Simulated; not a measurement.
# CdGa, r2SCAN: a self-consistent calculation at fixed positions

Program: an electronic-structure code (development build), plane waves with its own PAW datasets. The cell is a known structure type with other elements put in, then strained and with its atoms displaced. It was generated, and needn't be a real material.

## Input

Lengths are in Å, energies in eV and positions fractional. Keys for the starting density, mixing and convergence are left out.

```yaml
crystal:
  lattice:
    - [3.013615, -0.001136, 0.026487]
    - [-0.001136, 3.00409, -0.077861]
    - [0.035571, -0.104565, 4.025741]
  atoms:
    - { symbol: Cd, position: [0.952772, 0.995386, 0.988623] }
    - { symbol: Ga, position: [0.429157, 0.488529, 0.523764] }
kpoints:
  mp_grid: { grid: [6, 6, 5], shift: [0.5, 0.5, 0.0] }
magnetization:
  spin_polarized: false
scf:
  occupations: { method: gaussian, width: 0.0211 }
  lower_state_search: "off"
hamiltonian:
  pseudopotentials: { kind: paw }
  xc: r2scan
basis:
  ecutwfc: 500
```

## Result

- Free energy: -12057.9703 eV per cell, -6028.9852 eV per atom (its zero depends on the PAW datasets)
- Energy extrapolated to zero smearing: -12057.9702 eV per cell
- Valence electrons: 33
- k-points at the start of the run: 90
- Spin: not polarised

Electrons near each atom are the smooth valence density's integral over a sphere (radii in Å: Cd 1.40, Ga 1.40). The spheres may overlap, only waves up to 11 Å⁻¹ are summed, and the values aren't ionic charges.

| Atom | Electrons |
|---|---|
| Cd 1 | 18.83 |
| Ga 2 | 11.99 |

Long-wave Fourier components of the smooth valence density, as its integral over the cell times exp(-iG·r), in electrons:

| h k l | d, Å | Re | Im |
|---|---|---|---|
| 0 0 1 | 4.021 | 5.44 | 2.68 |
| 1 0 0 | 3.013 | 4.68 | 0.02 |
| 0 1 0 | 3.001 | 4.38 | -0.27 |
| 0 1 -1 | 2.467 | 19.4 | 1.27 |
| 1 0 1 | 2.432 | 18.3 | 6.43 |
| 1 0 -1 | 2.391 | 17.5 | 6.90 |
| 0 1 1 | 2.348 | 18.7 | 0.52 |
| 1 -1 0 | 2.126 | 16.3 | 5.26 |
| 1 1 0 | 2.126 | 15.7 | 6.75 |
| 0 0 2 | 2.011 | 15.8 | -0.71 |
| 1 -1 1 | 1.919 | 1.72 | 1.42 |
| 1 1 -1 | 1.899 | 3.14 | -1.93 |
| 1 1 1 | 1.861 | 1.66 | 0.90 |
| 1 -1 -1 | 1.843 | 2.53 | -1.61 |

This state isn't known to be the ground state.
